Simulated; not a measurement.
# Mo2Br10, a composed functional +U: a self-consistent calculation at fixed positions

Program: an electronic-structure code (development build), plane waves with its own PAW datasets. The cell is a known structure type with other elements put in, then strained and with its atoms displaced. It was generated, and needn't be a real material.

## Input

Lengths are in Å, energies in eV and positions fractional. Keys for the starting density, mixing and convergence are left out.

```yaml
crystal:
  lattice:
    - [4.026623, -0.927956, 5.523815]
    - [-3.057945, 8.959186, 0.001785]
    - [-3.001442, -0.928913, 5.524586]
  atoms:
    - { symbol: Mo, position: [0.678498, 0.69462, 0.918766] }
    - { symbol: Mo, position: [0.2539, 0.2884, 0.133704] }
    - { symbol: Br, position: [0.308711, 0.523695, 0.260187] }
    - { symbol: Br, position: [0.690254, 0.468785, 0.711087] }
    - { symbol: Br, position: [0.918235, 0.645779, 0.128944] }
    - { symbol: Br, position: [0.140405, 0.357055, 0.868477] }
    - { symbol: Br, position: [0.463063, 0.742098, 0.755085] }
    - { symbol: Br, position: [0.486289, 0.238103, 0.299739] }
    - { symbol: Br, position: [0.086709, 0.829221, 0.545714] }
    - { symbol: Br, position: [0.941172, 0.13974, 0.424601] }
    - { symbol: Br, position: [0.644471, 0.95328, 0.025531] }
    - { symbol: Br, position: [0.291676, 0.075286, 0.886021] }
kpoints:
  mp_grid: { grid: [3, 2, 3], shift: [0.0, 0.5, 0.5] }
magnetization:
  spin_polarized: false
scf:
  occupations: { method: fermi_dirac, width: 0.0342 }
  lower_state_search: "off"
hamiltonian:
  pseudopotentials: { kind: paw }
  xc: { exchange: r2scan, correlation: pbesol }
  hubbard:
    projectors: all-electron-ortho-atomic
    sites: [{ species: Mo, l: d, u_eff: 1.84 }]
basis:
  ecutwfc: 500
```

## Result

- Free energy: -37940.0817 eV per cell, -3161.6735 eV per atom (its zero depends on the PAW datasets)
- Energy extrapolated to zero smearing: -37940.0718 eV per cell
- Valence electrons: 98
- k-points at the start of the run: 9
- Spin: not polarised

Electrons near each atom are the smooth valence density's integral over a sphere (radii in Å: Mo 1.40, Br 1.40). The spheres may overlap, only waves up to 11 Å⁻¹ are summed, and the values aren't ionic charges.

| Atom | Electrons |
|---|---|
| Mo 1 | 12.45 |
| Mo 2 | 12.95 |
| Br 3 | 6.30 |
| Br 4 | 6.15 |
| Br 5 | 6.05 |
| Br 6 | 6.20 |
| Br 7 | 6.21 |
| Br 8 | 6.12 |
| Br 9 | 6.05 |
| Br 10 | 6.32 |
| Br 11 | 6.08 |
| Br 12 | 6.06 |

Eigenvalues of the Hubbard occupation matrices (for one spin):

- Mo 1 4d: 0.27 0.32 0.40 0.48 0.88
- Mo 2 4d: 0.42 0.43 0.47 0.50 0.56

Long-wave Fourier components of the smooth valence density, as its integral over the cell times exp(-iG·r), in electrons:

| h k l | d, Å | Re | Im |
|---|---|---|---|
| 0 1 0 | 8.836 | -8.65 | -0.83 |
| 1 -1 0 | 5.905 | 25.1 | 2.51 |
| 1 0 0 | 5.782 | -6.76 | -6.20 |
| 0 0 1 | 5.614 | 21.3 | -0.92 |
| 1 0 1 | 5.524 | -21.6 | -3.65 |
| 0 1 1 | 5.179 | -21.4 | 3.66 |
| 1 -1 1 | 5.077 | 15.6 | 4.51 |
| 0 2 0 | 4.418 | -16.2 | -4.24 |
| 0 1 -1 | 4.394 | 10.9 | 1.52 |
| 1 1 1 | 4.370 | -8.29 | -0.78 |
| 1 -2 0 | 4.341 | -9.29 | 3.79 |
| 1 1 0 | 4.197 | -18.8 | -3.23 |
| 0 2 1 | 3.822 | -7.60 | 0.61 |
| 1 -2 1 | 3.768 | 6.94 | 1.75 |

This state isn't known to be the ground state.
